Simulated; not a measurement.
# Sr2F2Cl2, r2SCAN: a self-consistent calculation at fixed positions

Program: an electronic-structure code (development build), plane waves with its own PAW datasets. The cell is strained, with displaced atoms. It was generated, and needn't be a real material. It carries a charge of +1 e.

## Input

Lengths are in Å, energies in eV and positions fractional. Keys for the starting density, mixing and convergence are left out.

```yaml
crystal:
  lattice:
    - [4.070018, -0.029399, -0.023594]
    - [-0.029399, 4.171274, 0.049666]
    - [-0.039788, 0.083757, 7.051727]
  atoms:
    - { symbol: Sr, position: [0.247789, 0.287249, 0.195102] }
    - { symbol: Sr, position: [0.742267, 0.739666, 0.821502] }
    - { symbol: F, position: [0.751358, 0.242724, 0.008551] }
    - { symbol: F, position: [0.267711, 0.702014, 0.007148] }
    - { symbol: Cl, position: [0.267645, 0.247159, 0.660768] }
    - { symbol: Cl, position: [0.748489, 0.766131, 0.336757] }
kpoints:
  mp_grid: { grid: [5, 4, 3], shift: [0.0, 0.0, 0.0] }
magnetization:
  spin_polarized: false
scf:
  occupations: { method: fermi_dirac }
  lower_state_search: "off"
hamiltonian:
  pseudopotentials: { kind: paw }
  xc: r2scan
total_charge: 1
basis:
  ecutwfc: 500
```

## Result

- Free energy: -10916.0207 eV per cell, -1819.3368 eV per atom (its zero depends on the PAW datasets)
- Energy extrapolated to zero smearing: -10915.9116 eV per cell
- Valence electrons: 47
- k-points at the start of the run: 31
- Spin: not polarised

Electrons near each atom are the smooth valence density's integral over a sphere (radii in Å: Sr 1.40, F 0.96, Cl 1.28). The spheres may overlap, only waves up to 11 Å⁻¹ are summed, and the values aren't ionic charges.

| Atom | Electrons |
|---|---|
| Sr 1 | 8.07 |
| Sr 2 | 7.99 |
| F 3 | 6.73 |
| F 4 | 6.76 |
| Cl 5 | 6.05 |
| Cl 6 | 6.05 |

Long-wave Fourier components of the smooth valence density, as the integral over the cell of the density times exp(-iG·r), in electrons:

| h k l | d, Å | Re | Im |
|---|---|---|---|
| 0 0 1 | 7.050 | 13.5 | -1.07 |
| 0 1 0 | 4.170 | -2.88 | -0.17 |
| 1 0 0 | 4.069 | -1.44 | 0.03 |
| 0 1 1 | 3.627 | -5.33 | 1.05 |
| 0 1 -1 | 3.553 | 0.52 | -0.27 |
| 1 0 -1 | 3.542 | 2.49 | 1.27 |
| 0 0 2 | 3.525 | 0.41 | -0.42 |
| 1 0 1 | 3.507 | -3.33 | -0.05 |
| 1 -1 0 | 2.933 | 5.06 | 3.47 |
| 1 1 0 | 2.892 | -4.50 | 2.30 |
| 1 -1 -1 | 2.732 | -11.7 | 2.33 |
| 0 1 2 | 2.724 | -11.8 | 0.98 |
| 1 -1 1 | 2.685 | -8.17 | 3.11 |
| 1 1 1 | 2.684 | 11.5 | 0.62 |

This state isn't known to be the ground state.
